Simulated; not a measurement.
# Rh4Eu2, PBE: a self-consistent calculation at fixed positions

Program: an electronic-structure code (development build), plane waves with its own PAW datasets. The cell is strained, with displaced atoms. It was generated, and needn't be a real material.

## Input

Lengths are in Å, energies in eV and positions fractional. Keys for the starting density, mixing and convergence are left out.

```yaml
crystal:
  lattice:
    - [0.11104, 3.714974, 3.683337]
    - [3.872301, 0.064668, 3.729709]
    - [3.796702, 3.685747, 0.140267]
  atoms:
    - { symbol: Rh, position: [0.657613, 0.626497, 0.600525] }
    - { symbol: Rh, position: [0.102259, 0.623182, 0.628899] }
    - { symbol: Rh, position: [0.651335, 0.647357, 0.09131] }
    - { symbol: Rh, position: [0.608135, 0.136954, 0.607155] }
    - { symbol: Eu, position: [0.019819, 0.996144, 0.977947] }
    - { symbol: Eu, position: [0.257578, 0.228604, 0.235173] }
kpoints:
  mp_grid: { grid: [4, 4, 4], shift: [0.0, 0.5, 0.5] }
magnetization:
  spin_polarized: false
scf:
  occupations: { method: fermi_dirac }
  lower_state_search: "off"
hamiltonian:
  pseudopotentials: { kind: paw }
  xc: pbe
basis:
  ecutwfc: 420
```

## Result

- Free energy: -43134.4953 eV per cell, -7189.0825 eV per atom (its zero depends on the PAW datasets)
- Energy extrapolated to zero smearing: -43133.7487 eV per cell
- Valence electrons: 102
- k-points at the start of the run: 32
- Spin: not polarised

Electrons near each atom are the smooth valence density's integral over a sphere (radii in Å: Rh 1.40, Eu 1.40). The spheres may overlap, only waves up to 11 Å⁻¹ are summed, and the values aren't ionic charges.

| Atom | Electrons |
|---|---|
| Rh 1 | 16.52 |
| Rh 2 | 16.64 |
| Rh 3 | 16.61 |
| Rh 4 | 16.52 |
| Eu 5 | 14.99 |
| Eu 6 | 14.96 |

Long-wave Fourier components of the smooth valence density, as its integral over the cell times exp(-iG·r), in electrons:

| h k l | d, Å | Re | Im |
|---|---|---|---|
| 1 1 1 | 4.386 | -6.34 | -8.35 |
| 0 1 0 | 4.283 | -4.16 | 7.46 |
| 1 0 0 | 4.216 | -3.09 | 8.50 |
| 0 0 1 | 4.168 | -5.78 | 7.97 |
| 0 1 1 | 3.775 | 0.45 | -0.64 |
| 1 0 1 | 3.667 | 0.03 | -0.16 |
| 1 1 0 | 3.632 | -8.62 | -1.41 |
| 1 2 1 | 2.686 | 16.4 | 2.34 |
| 1 1 2 | 2.642 | 16.1 | 5.16 |
| 1 -1 0 | 2.619 | 16.5 | -7.78 |
| 2 1 1 | 2.614 | 16.6 | 0.22 |
| 1 0 -1 | 2.554 | 16.0 | -4.67 |
| 0 1 -1 | 2.548 | 16.7 | 3.14 |
| 1 2 2 | 2.306 | 22.1 | -15.9 |

This state isn't known to be the ground state.
